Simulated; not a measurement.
# CoSe4GeCu2, a composed functional: a self-consistent calculation at fixed positions

Program: an electronic-structure code (development build), plane waves with its own PAW datasets. The cell is a known structure type with other elements put in, then strained and with its atoms displaced. It was generated, and needn't be a real material.

## Input

Lengths are in Å, energies in eV and positions fractional. Keys for the starting density, mixing and convergence are left out.

```yaml
crystal:
  lattice:
    - [0.041236, 5.408063, -0.048358]
    - [5.401876, 0.041236, -0.002081]
    - [2.723633, 2.772919, -5.465166]
  atoms:
    - { symbol: Co, position: [0.99247, 0.99943, 0.997122] }
    - { symbol: Se, position: [0.423041, 0.435921, 0.733093] }
    - { symbol: Se, position: [0.652002, 0.113441, 0.201245] }
    - { symbol: Se, position: [0.880831, 0.913163, 0.730998] }
    - { symbol: Se, position: [0.071868, 0.660815, 0.278522] }
    - { symbol: Ge, position: [0.577499, 0.524458, 0.972623] }
    - { symbol: Cu, position: [0.671059, 0.212469, 0.505914] }
    - { symbol: Cu, position: [0.229504, 0.773103, 0.470956] }
kpoints:
  mp_grid: { grid: [4, 4, 4], shift: [0.5, 0.0, 0.0] }
magnetization:
  spin_polarized: false
scf:
  occupations: { method: gaussian, width: 0.012 }
  lower_state_search: "off"
hamiltonian:
  pseudopotentials: { kind: paw }
  xc: { exchange: r2scan, correlation: pbe }
basis:
  ecutwfc: 500
```

## Result

- Free energy: -44604.1421 eV per cell, -5575.5178 eV per atom (its zero depends on the PAW datasets)
- Energy extrapolated to zero smearing: -44604.1420 eV per cell
- Valence electrons: 133
- k-points at the start of the run: 32
- Spin: not polarised

Electrons near each atom are the smooth valence density's integral over a sphere (radii in Å: Co 1.39, Se 1.40, Ge 1.40, Cu 1.40). The spheres may overlap, only waves up to 11 Å⁻¹ are summed, and the values aren't ionic charges.

| Atom | Electrons |
|---|---|
| Co 1 | 17.08 |
| Se 2 | 15.25 |
| Se 3 | 15.59 |
| Se 4 | 15.42 |
| Se 5 | 15.34 |
| Ge 6 | 13.26 |
| Cu 7 | 18.65 |
| Cu 8 | 18.97 |

Long-wave Fourier components of the smooth valence density, as its integral over the cell times exp(-iG·r), in electrons:

| h k l | d, Å | Re | Im |
|---|---|---|---|
| 0 0 1 | 5.439 | -8.47 | 0.50 |
| 1 0 1 | 4.877 | 3.45 | 2.80 |
| 0 1 1 | 4.839 | 6.02 | -8.80 |
| 0 1 0 | 4.837 | 11.9 | 6.49 |
| 1 0 0 | 4.808 | 0.99 | 12.3 |
| 1 1 1 | 3.851 | -2.67 | -6.31 |
| 1 -1 0 | 3.792 | -4.71 | -11.4 |
| 1 1 2 | 3.163 | 45.3 | -29.5 |
| 1 -1 1 | 3.129 | 39.8 | 52.2 |
| 1 1 0 | 3.124 | 56.5 | 46.2 |
| 1 -1 -1 | 3.094 | 52.5 | -38.4 |
| 1 0 2 | 3.037 | 9.23 | 5.06 |
| 0 1 2 | 3.011 | -5.06 | -12.5 |
| 0 1 -1 | 3.010 | -2.51 | 2.06 |

This state isn't known to be the ground state.
